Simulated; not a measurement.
# TiSe2Li, PBE: a self-consistent calculation at fixed positions

Program: an electronic-structure code (development build), plane waves with its own PAW datasets. The cell is a known structure type with other elements put in, then strained and with its atoms displaced. It was generated, and needn't be a real material.

## Input

Lengths are in Å, energies in eV and positions fractional. Keys for the starting density, mixing and convergence are left out.

```yaml
crystal:
  lattice:
    - [3.640274, -0.148565, 0.019069]
    - [-1.948798, 3.182606, -0.132581]
    - [0.031888, -0.237598, 6.090957]
  atoms:
    - { symbol: Ti, position: [0.012404, 0.016502, 0.978083] }
    - { symbol: Se, position: [0.319571, 0.66545, 0.246382] }
    - { symbol: Se, position: [0.678202, 0.375365, 0.778075] }
    - { symbol: Li, position: [0.993973, 0.988752, 0.4894] }
kpoints:
  mp_grid: { grid: [6, 6, 3], shift: [0.5, 0.0, 0.0] }
magnetization:
  spin_polarized: false
scf:
  occupations: { method: fermi_dirac }
  lower_state_search: "off"
hamiltonian:
  pseudopotentials: { kind: paw }
  xc: pbe
basis:
  ecutwfc: 420
```

## Result

- Free energy: -13646.5412 eV per cell, -3411.6353 eV per atom (its zero depends on the PAW datasets)
- Energy extrapolated to zero smearing: -13646.4945 eV per cell
- Valence electrons: 47
- k-points at the start of the run: 54
- Spin: not polarised

Electrons near each atom are the smooth valence density's integral over a sphere (radii in Å: Ti 1.40, Se 1.40, Li 1.40). The spheres may overlap, only waves up to 11 Å⁻¹ are summed, and the values aren't ionic charges.

| Atom | Electrons |
|---|---|
| Ti 1 | 11.23 |
| Se 2 | 15.18 |
| Se 3 | 15.40 |
| Li 4 | 2.90 |

Long-wave Fourier components of the smooth valence density, as the integral over the cell of the density times exp(-iG·r), in electrons:

| h k l | d, Å | Re | Im |
|---|---|---|---|
| 0 0 1 | 6.077 | 10.6 | 1.00 |
| 1 -1 0 | 3.249 | -0.54 | -1.28 |
| 0 1 0 | 3.094 | -4.23 | 1.13 |
| 0 0 2 | 3.038 | -12.5 | 5.58 |
| 1 0 0 | 3.026 | -0.25 | -0.57 |
| 1 -1 1 | 2.922 | 23.4 | 2.16 |
| 0 1 -1 | 2.848 | -12.9 | -0.77 |
| 1 -1 -1 | 2.812 | -14.0 | -4.73 |
| 1 0 -1 | 2.745 | 22.3 | 0.07 |
| 0 1 1 | 2.674 | 19.1 | -3.01 |
| 1 0 1 | 2.673 | -14.0 | 1.54 |
| 1 -1 2 | 2.272 | 17.8 | 1.67 |
| 0 1 -2 | 2.257 | 14.5 | -1.95 |
| 1 0 -2 | 2.181 | 16.6 | -0.39 |

This state isn't known to be the ground state.
